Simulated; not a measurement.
# Si6Tl4Li6, a composed functional: a self-consistent calculation at fixed positions

Program: an electronic-structure code (development build), plane waves with its own PAW datasets. The cell is disordered. It was generated, and needn't be a real material.

## Input

Lengths are in Å, energies in eV and positions fractional. Keys for the starting density, mixing and convergence are left out.

```yaml
crystal:
  lattice:
    - [6.40952, -0.103696, -0.269751]
    - [1.394428, 7.197713, -1.272279]
    - [0.42415, -0.108073, 6.250663]
  atoms:
    - { symbol: Si, position: [0.505072, 0.10861, 0.984874] }
    - { symbol: Si, position: [0.638851, 0.578943, 0.399693] }
    - { symbol: Si, position: [0.054321, 0.554476, 0.265191] }
    - { symbol: Si, position: [0.273756, 0.433086, 0.928019] }
    - { symbol: Tl, position: [0.860972, 0.592169, 0.908401] }
    - { symbol: Tl, position: [0.893206, 0.259793, 0.084877] }
    - { symbol: Tl, position: [0.873037, 0.293205, 0.55446] }
    - { symbol: Tl, position: [0.470241, 0.773254, 0.77854] }
    - { symbol: Li, position: [0.594517, 0.050625, 0.587406] }
    - { symbol: Li, position: [0.237145, 0.110513, 0.298246] }
    - { symbol: Li, position: [0.975376, 0.905334, 0.412987] }
    - { symbol: Li, position: [0.196777, 0.099425, 0.739826] }
    - { symbol: Si, position: [0.53883, 0.28187, 0.331254] }
    - { symbol: Si, position: [0.131894, 0.662083, 0.629928] }
    - { symbol: Li, position: [0.585921, 0.849132, 0.201371] }
    - { symbol: Li, position: [0.072755, 0.885662, 0.995309] }
kpoints:
  mp_grid: { grid: [3, 3, 3], shift: [0.5, 0.5, 0.0] }
magnetization:
  spin_polarized: false
scf:
  occupations: { method: methfessel_paxton, width: 0.148 }
  lower_state_search: "off"
hamiltonian:
  pseudopotentials: { kind: paw }
  xc: { exchange: { rpbe: 0.56, b88: 0.44 }, correlation: pbe }
basis:
  ecutwfc: 420
```

## Result

- Free energy: -50941.9987 eV per cell, -3183.8749 eV per atom (its zero depends on the PAW datasets)
- Energy extrapolated to zero smearing: -50941.9952 eV per cell
- Valence electrons: 94
- k-points at the start of the run: 14
- Spin: not polarised

Electrons near each atom are the smooth valence density's integral over a sphere (radii in Å: Si 1.40, Tl 1.40, Li 1.40). The spheres may overlap, only waves up to 11 Å⁻¹ are summed, and the values aren't ionic charges.

| Atom | Electrons |
|---|---|
| Si 1 | 3.36 |
| Si 2 | 3.26 |
| Si 3 | 3.40 |
| Si 4 | 3.10 |
| Tl 5 | 11.60 |
| Tl 6 | 11.53 |
| Tl 7 | 11.53 |
| Tl 8 | 11.54 |
| Li 9 | 2.87 |
| Li 10 | 2.89 |
| Li 11 | 2.78 |
| Li 12 | 2.88 |
| Si 13 | 3.47 |
| Si 14 | 3.32 |
| Li 15 | 2.85 |
| Li 16 | 2.79 |

Long-wave Fourier components of the smooth valence density, as its integral over the cell times exp(-iG·r), in electrons:

| h k l | d, Å | Re | Im |
|---|---|---|---|
| 0 1 0 | 7.199 | -7.84 | -4.75 |
| 1 0 0 | 6.302 | 10.6 | 15.1 |
| 0 0 1 | 6.159 | 7.78 | 9.07 |
| 1 1 0 | 5.251 | -2.41 | -23.4 |
| 0 1 -1 | 5.168 | 9.96 | 7.54 |
| 1 0 1 | 4.541 | 5.12 | -4.74 |
| 1 -1 0 | 4.356 | -17.6 | 5.01 |
| 0 1 1 | 4.308 | -15.9 | 2.89 |
| 1 0 -1 | 4.280 | 1.14 | 6.50 |
| 1 1 -1 | 4.172 | -16.4 | 1.52 |
| 1 -1 1 | 3.841 | -2.09 | -7.21 |
| 1 1 1 | 3.840 | -0.26 | -6.06 |
| 0 2 0 | 3.599 | -15.6 | -3.08 |
| 1 2 0 | 3.411 | -0.41 | -8.07 |

This state isn't known to be the ground state.
